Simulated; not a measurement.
# Ba4As4Zn2, PBE0: a self-consistent calculation at fixed positions

Program: an electronic-structure code (development build), plane waves with its own PAW datasets. The cell is strained, with displaced atoms. It was generated, and needn't be a real material.

## Input

Lengths are in Å, energies in eV and positions fractional. Keys for the starting density, mixing and convergence are left out.

```yaml
crystal:
  lattice:
    - [-0.11305, 0.076927, 6.501031]
    - [6.851383, -3.517118, 3.094281]
    - [6.674053, 2.95143, -3.325859]
  atoms:
    - { symbol: Ba, position: [0.286814, 0.065734, 0.650431] }
    - { symbol: Ba, position: [0.693926, 0.948196, 0.329242] }
    - { symbol: Ba, position: [0.183702, 0.671213, 0.055163] }
    - { symbol: Ba, position: [0.798319, 0.346131, 0.935351] }
    - { symbol: As, position: [0.284076, 0.816189, 0.410787] }
    - { symbol: As, position: [0.707744, 0.189561, 0.595293] }
    - { symbol: As, position: [0.212815, 0.390479, 0.827758] }
    - { symbol: As, position: [0.792005, 0.605663, 0.193409] }
    - { symbol: Zn, position: [0.243429, 0.497133, 0.512124] }
    - { symbol: Zn, position: [0.748362, 0.501242, 0.489866] }
kpoints:
  mp_grid: { grid: [2, 2, 2], shift: [0, 0, 0] }
magnetization:
  spin_polarized: false
scf:
  occupations: { method: fermi_dirac, width: 0.0161 }
hamiltonian:
  pseudopotentials: { kind: paw }
  xc: pbe0
basis:
  ecutwfc: 420
```

## Result

The hybrid ran on the mesh above. Its free energy and density were then corrected to a 4×3×3 mesh, by adding the change that a PBE run showed between the two meshes.

- Free energy: -49890.3150 eV per cell, -4989.0315 eV per atom (its zero depends on the PAW datasets)
- Valence electrons: 124
- k-points at the start of the run: 8
- Spin: not polarised

Electrons near each atom are the smooth valence density's integral over a sphere (radii in Å: Ba 1.40, As 1.40, Zn 1.40). The spheres may overlap, only waves up to 11 Å⁻¹ are summed, and the values aren't ionic charges.

| Atom | Electrons |
|---|---|
| Ba 1 | 7.39 |
| Ba 2 | 7.39 |
| Ba 3 | 7.39 |
| Ba 4 | 7.40 |
| As 5 | 14.12 |
| As 6 | 14.13 |
| As 7 | 14.22 |
| As 8 | 14.25 |
| Zn 9 | 11.40 |
| Zn 10 | 11.41 |

Long-wave Fourier components of the smooth valence density, as the integral over the cell of the density times exp(-iG·r), in electrons:

| h k l | d, Å | Re | Im |
|---|---|---|---|
| 0 1 1 | 6.741 | 28.4 | -0.63 |
| 0 1 0 | 6.082 | -26.3 | -0.75 |
| 1 0 -1 | 5.930 | -3.02 | 0.02 |
| 1 1 0 | 5.779 | -0.44 | 0.09 |
| 0 0 1 | 5.687 | -27.1 | -0.26 |
| 1 0 0 | 4.656 | 1.25 | -0.21 |
| 1 1 -1 | 4.555 | -1.91 | 0.29 |
| 1 -1 -1 | 3.992 | 27.8 | 1.15 |
| 0 2 1 | 3.858 | -20.3 | -0.02 |
| 1 2 0 | 3.840 | 26.1 | 0.78 |
| 1 -1 -2 | 3.754 | -5.52 | -0.73 |
| 1 0 -2 | 3.712 | -22.2 | -4.40 |
| 1 1 1 | 3.688 | -26.2 | 2.65 |
| 1 2 1 | 3.640 | -0.73 | 0.30 |

This state isn't known to be the ground state.
